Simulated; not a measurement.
# P2Cu2Th, PBE: a self-consistent calculation at fixed positions

Program: an electronic-structure code (development build), plane waves with its own PAW datasets. The cell is strained, with displaced atoms. It was generated, and needn't be a real material.

## Input

Lengths are in Å, energies in eV and positions fractional. Keys for the starting density, mixing and convergence are left out.

```yaml
crystal:
  lattice:
    - [1.941511, 3.628183, 0.071051]
    - [-1.97429, 3.647108, 0.053641]
    - [0.027961, 0.115618, 6.677196]
  atoms:
    - { symbol: P, position: [0.353208, 0.255955, 0.299205] }
    - { symbol: P, position: [0.732454, 0.609105, 0.760054] }
    - { symbol: Cu, position: [0.352915, 0.30003, 0.654565] }
    - { symbol: Cu, position: [0.620696, 0.714642, 0.377418] }
    - { symbol: Th, position: [0.030418, 0.987723, 0.006695] }
kpoints:
  mp_grid: { grid: [5, 5, 3], shift: [0.5, 0.5, 0.0] }
magnetization:
  spin_polarized: false
scf:
  occupations: { method: methfessel_paxton, width: 0.0109 }
  lower_state_search: "off"
hamiltonian:
  pseudopotentials: { kind: paw }
  xc: pbe
basis:
  ecutwfc: 420
```

## Result

- Free energy: -27998.1184 eV per cell, -5599.6237 eV per atom (its zero depends on the PAW datasets)
- Energy extrapolated to zero smearing: -27998.1184 eV per cell
- Valence electrons: 60
- k-points at the start of the run: 38
- Spin: not polarised

Electrons near each atom are the smooth valence density's integral over a sphere (radii in Å: P 1.39, Cu 1.40, Th 1.40). The spheres may overlap, only waves up to 11 Å⁻¹ are summed, and the values aren't ionic charges.

| Atom | Electrons |
|---|---|
| P 1 | 5.10 |
| P 2 | 4.85 |
| Cu 3 | 18.68 |
| Cu 4 | 18.86 |
| Th 5 | 8.55 |

Long-wave Fourier components of the smooth valence density, as its integral over the cell times exp(-iG·r), in electrons:

| h k l | d, Å | Re | Im |
|---|---|---|---|
| 0 0 1 | 6.674 | -14.6 | 2.08 |
| 1 1 0 | 3.636 | -15.1 | -1.79 |
| 0 1 0 | 3.461 | -5.12 | -0.15 |
| 1 0 0 | 3.434 | -17.3 | -2.18 |
| 0 0 2 | 3.337 | -4.52 | 2.28 |
| 1 1 1 | 3.240 | -1.00 | -0.26 |
| 1 1 -1 | 3.147 | 30.8 | 2.75 |
| 1 0 1 | 3.084 | 30.2 | 0.14 |
| 0 1 1 | 3.083 | 27.3 | -4.60 |
| 0 1 -1 | 3.062 | -9.92 | 1.64 |
| 1 0 -1 | 3.024 | 3.25 | -1.61 |
| 1 1 2 | 2.502 | 27.6 | -4.66 |
| 1 0 2 | 2.422 | -13.0 | 0.61 |
| 1 1 -2 | 2.417 | -15.0 | -3.74 |

This state isn't known to be the ground state.
